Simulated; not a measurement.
# O6Si2Cs2Na4, PBE: a self-consistent calculation at fixed positions

Program: an electronic-structure code (development build), plane waves with its own PAW datasets. The cell is a known structure type with other elements put in, at an estimated volume. It was generated, and needn't be a real material.

## Input

Lengths are in Å, energies in eV and positions fractional. Keys for the starting density, mixing and convergence are left out.

```yaml
crystal:
  lattice:
    - [6.359833, 0.0, 0.0]
    - [0.0, 5.886041, 0.0]
    - [0.0, 0.0, 5.687224]
  atoms:
    - { symbol: O, position: [0.25, 0.9556, 0.6512] }
    - { symbol: O, position: [0.25, 0.5444, 0.6512] }
    - { symbol: O, position: [0.75, 0.0444, 0.3488] }
    - { symbol: O, position: [0.75, 0.4556, 0.3488] }
    - { symbol: Si, position: [0.25, 0.75, 0.7817] }
    - { symbol: Si, position: [0.75, 0.25, 0.2183] }
    - { symbol: O, position: [0.25, 0.75, 0.0279] }
    - { symbol: O, position: [0.75, 0.25, 0.9721] }
    - { symbol: Cs, position: [0.75, 0.75, 0.8694] }
    - { symbol: Cs, position: [0.25, 0.25, 0.1306] }
    - { symbol: Na, position: [0.482, 0.75, 0.3581] }
    - { symbol: Na, position: [0.018, 0.75, 0.3581] }
    - { symbol: Na, position: [0.982, 0.25, 0.6419] }
    - { symbol: Na, position: [0.518, 0.25, 0.6419] }
kpoints:
  mp_grid: { grid: [3, 3, 3], shift: [0.0, 0.0, 0.0] }
magnetization:
  spin_polarized: false
scf:
  occupations: { method: fermi_dirac }
  lower_state_search: "off"
hamiltonian:
  pseudopotentials: { kind: paw }
  xc: pbe
basis:
  ecutwfc: 420
```

## Result

- Free energy: -21964.6299 eV per cell, -1568.9021 eV per atom (its zero depends on the PAW datasets)
- Energy extrapolated to zero smearing: -21964.5768 eV per cell
- Valence electrons: 98
- k-points at the start of the run: 8
- Spin: not polarised

Electrons near each atom are the smooth valence density's integral over a sphere (radii in Å: O 0.95, Si 1.40, Cs 1.40, Na 1.40). The spheres may overlap, only waves up to 11 Å⁻¹ are summed, and the values aren't ionic charges.

| Atom | Electrons |
|---|---|
| O 1 | 5.96 |
| O 2 | 5.96 |
| O 3 | 5.96 |
| O 4 | 5.96 |
| Si 5 | 9.86 |
| Si 6 | 9.86 |
| O 7 | 5.99 |
| O 8 | 5.99 |
| Cs 9 | 6.75 |
| Cs 10 | 6.75 |
| Na 11 | 8.40 |
| Na 12 | 8.40 |
| Na 13 | 8.40 |
| Na 14 | 8.40 |

Long-wave Fourier components of the smooth valence density, as its integral over the cell times exp(-iG·r), in electrons:

| h k l | d, Å | Re | Im |
|---|---|---|---|
| 0 0 1 | 5.687 | -12.4 | 0.00 |
| 1 1 0 | 4.320 | 14.0 | 0.00 |
| 1 -1 0 | 4.320 | -14.0 | 0.00 |
| 1 0 1 | 4.239 | 9.52 | 0.00 |
| 1 0 -1 | 4.239 | -9.52 | 0.00 |
| 0 1 1 | 4.090 | 9.38 | 0.00 |
| 0 1 -1 | 4.090 | -9.38 | 0.00 |
| 1 1 1 | 3.440 | -0.03 | 0.00 |
| 1 1 -1 | 3.440 | -0.03 | 0.00 |
| 1 -1 1 | 3.440 | 0.03 | 0.00 |
| 1 -1 -1 | 3.440 | 0.03 | 0.00 |
| 2 0 0 | 3.180 | -10.9 | 0.00 |
| 0 2 0 | 2.943 | -27.8 | 0.00 |
| 0 0 2 | 2.844 | -4.80 | 0.00 |

This state isn't known to be the ground state.
